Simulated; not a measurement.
# H8Na2Ga2, a composed functional: a self-consistent calculation at fixed positions

Program: an electronic-structure code (development build), plane waves with its own PAW datasets. The cell is a known structure type with other elements put in, at an estimated volume, with no exact symmetry. It was generated, and needn't be a real material.

## Input

Lengths are in Å, energies in eV and positions fractional. Keys for the starting density, mixing and convergence are left out.

```yaml
crystal:
  lattice:
    - [3.36105395, 3.17593133, 0.10809692]
    - [3.43005834, -3.25098903, 0.04193832]
    - [-0.15049919, -0.07218486, -7.09265477]
  atoms:
    - { symbol: H, position: [0.207219, 0.206526, 0.751961] }
    - { symbol: H, position: [0.803691, 0.813639, 0.26521] }
    - { symbol: H, position: [0.208947, 0.177266, 0.25949] }
    - { symbol: H, position: [0.823242, 0.831302, 0.744604] }
    - { symbol: H, position: [0.693663, 0.287812, 0.582431] }
    - { symbol: H, position: [0.284656, 0.690179, 0.066272] }
    - { symbol: H, position: [0.310833, 0.677706, 0.417751] }
    - { symbol: H, position: [0.692021, 0.285573, 0.923899] }
    - { symbol: Na, position: [0.357796, 0.647017, 0.767876] }
    - { symbol: Na, position: [0.666574, 0.361805, 0.244449] }
    - { symbol: Ga, position: [0.835673, 0.158721, 0.759878] }
    - { symbol: Ga, position: [0.158877, 0.837333, 0.232914] }
kpoints:
  mp_grid: { grid: [4, 4, 3], shift: [0.0, 0.5, 0.0] }
magnetization:
  spin_polarized: false
scf:
  occupations: { method: fermi_dirac, width: 0.023 }
  lower_state_search: "off"
hamiltonian:
  pseudopotentials: { kind: paw }
  xc: { exchange: r2scan, correlation: pbesol }
basis:
  ecutwfc: 500
```

## Result

- Free energy: -10702.9943 eV per cell, -891.9162 eV per atom (its zero depends on the PAW datasets)
- Energy extrapolated to zero smearing: -10702.9943 eV per cell
- Valence electrons: 52
- k-points at the start of the run: 24
- Spin: not polarised

Electrons near each atom are the smooth valence density's integral over a sphere (radii in Å: H 0.66, Na 1.40, Ga 1.40). The spheres may overlap, only waves up to 11 Å⁻¹ are summed, and the values aren't ionic charges.

| Atom | Electrons |
|---|---|
| H 1 | 0.66 |
| H 2 | 0.67 |
| H 3 | 0.68 |
| H 4 | 0.71 |
| H 5 | 0.73 |
| H 6 | 0.75 |
| H 7 | 0.68 |
| H 8 | 0.76 |
| Na 9 | 8.20 |
| Na 10 | 8.20 |
| Ga 11 | 12.68 |
| Ga 12 | 12.52 |

Long-wave Fourier components of the smooth valence density, as the integral over the cell of the density times exp(-iG·r), in electrons:

| h k l | d, Å | Re | Im |
|---|---|---|---|
| 0 0 1 | 7.086 | 3.07 | 0.07 |
| 0 1 0 | 4.718 | 2.40 | 0.22 |
| 1 0 0 | 4.614 | 2.91 | 0.72 |
| 0 1 -1 | 3.954 | -7.44 | 0.19 |
| 1 0 -1 | 3.948 | 7.30 | 0.18 |
| 0 1 1 | 3.901 | 7.87 | 1.46 |
| 1 0 1 | 3.789 | -6.46 | -1.99 |
| 0 0 2 | 3.543 | -34.6 | 0.50 |
| 1 1 0 | 3.393 | 33.9 | -0.21 |
| 1 -1 0 | 3.212 | -11.5 | 0.24 |
| 1 1 -1 | 3.113 | 4.02 | -0.18 |
| 1 1 1 | 3.009 | 1.31 | 0.21 |
| 1 -1 -1 | 2.949 | 26.8 | -0.43 |
| 1 -1 1 | 2.903 | -29.0 | 0.50 |

This state isn't known to be the ground state.
